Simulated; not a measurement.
# Cu2Cr4O8, PBE +U: a self-consistent calculation at fixed positions

Program: an electronic-structure code (development build), plane waves with its own PAW datasets. The cell is a known structure type with other elements put in, at an estimated volume. It was generated, and needn't be a real material.

## Input

Lengths are in Å, energies in eV and positions fractional. Keys for the starting density, mixing and convergence are left out.

```yaml
crystal:
  lattice:
    - [-3.10816722, 3.10816722, 3.97635655]
    - [3.10816722, -3.10816722, 3.97635655]
    - [3.10816722, 3.10816722, -3.97635655]
  atoms:
    - { symbol: Cu, position: [0.125, 0.875, 0.25], spin: 0.7 }
    - { symbol: Cu, position: [0.875, 0.125, 0.75], spin: 0.7 }
    - { symbol: Cr, position: [0.0, 0.5, 0.5], spin: 2.1 }
    - { symbol: Cr, position: [0.5, 0.5, 0.5], spin: 2.1 }
    - { symbol: Cr, position: [0.5, 0.5, 0.0], spin: 2.1 }
    - { symbol: Cr, position: [0.5, 0.0, 0.0], spin: 2.1 }
    - { symbol: O, position: [0.7106, 0.2413, 0.4693] }
    - { symbol: O, position: [0.2413, 0.272, 0.5307] }
    - { symbol: O, position: [0.272, 0.2413, 0.0307] }
    - { symbol: O, position: [0.2413, 0.7106, 0.9693] }
    - { symbol: O, position: [0.2894, 0.7587, 0.5307] }
    - { symbol: O, position: [0.7587, 0.2894, 0.0307] }
    - { symbol: O, position: [0.728, 0.7587, 0.9693] }
    - { symbol: O, position: [0.7587, 0.728, 0.4693] }
  symmetry: { detect: false, time_reversal: true }
kpoints:
  mp_grid: { grid: [4, 4, 4], shift: [0.5, 0.5, 0.5] }
magnetization:
  spin_polarized: true
scf:
  occupations: { method: fermi_dirac, width: 0.0324 }
hamiltonian:
  pseudopotentials: { kind: paw }
  xc: pbe
  hubbard:
    projectors: all-electron-ortho-atomic
    sites:
      - { species: Cr, l: d, u_eff: 2.2 }
      - { species: Cu, l: d, u_eff: 5.64 }
basis:
  ecutwfc: 420
```

## Result

- Free energy: -31295.1703 eV per cell, -2235.3693 eV per atom (its zero depends on the PAW datasets)
- Energy extrapolated to zero smearing: -31295.1703 eV per cell
- Valence electrons: 142
- k-points at the start of the run: 32
- Spin: collinear
- Total spin moment of the cell: about 0.0 μB

Electrons near each atom are the smooth valence density's integral over a sphere (radii in Å: Cu 1.40, Cr 1.40, O 0.95). The spheres may overlap, only waves up to 11 Å⁻¹ are summed, and the values aren't ionic charges. The spin moments are the program's own, from other spheres that don't overlap.

| Atom | Electrons | Spin moment, μB |
|---|---|---|
| Cu 1 | 18.77 | -0.64 |
| Cu 2 | 18.77 | 0.64 |
| Cr 3 | 13.60 | 2.49 |
| Cr 4 | 13.60 | -2.49 |
| Cr 5 | 13.60 | 2.49 |
| Cr 6 | 13.60 | -2.49 |
| O 7 | 5.69 | 0.07 |
| O 8 | 5.69 | -0.07 |
| O 9 | 5.69 | 0.07 |
| O 10 | 5.69 | -0.07 |
| O 11 | 5.69 | -0.03 |
| O 12 | 5.69 | 0.03 |
| O 13 | 5.69 | -0.03 |
| O 14 | 5.69 | 0.03 |

Long-wave Fourier components of the smooth valence density, as its integral over the cell times exp(-iG·r), in electrons:

| h k l | d, Å | Re | Im |
|---|---|---|---|
| 0 1 0 | 4.898 | -2.39 | 0.01 |
| 0 1 -1 | 4.898 | 2.39 | -0.01 |
| 1 0 0 | 4.898 | -2.39 | 0.01 |
| 1 0 -1 | 4.898 | -2.39 | 0.01 |
| 1 -1 1 | 3.108 | -30.6 | 0.00 |
| 1 -1 -1 | 3.108 | 30.6 | 0.00 |
| 0 2 -1 | 2.949 | -27.8 | 0.00 |
| 1 1 0 | 2.949 | 27.8 | 0.00 |
| 1 1 -2 | 2.949 | -27.8 | 0.00 |
| 2 0 -1 | 2.949 | 27.8 | 0.00 |
| 0 1 1 | 2.624 | 32.1 | -0.01 |
| 0 1 -2 | 2.624 | -32.1 | 0.01 |
| 1 0 1 | 2.624 | -32.1 | 0.01 |
| 1 0 -2 | 2.624 | -32.1 | 0.01 |

This state isn't known to be the ground state.
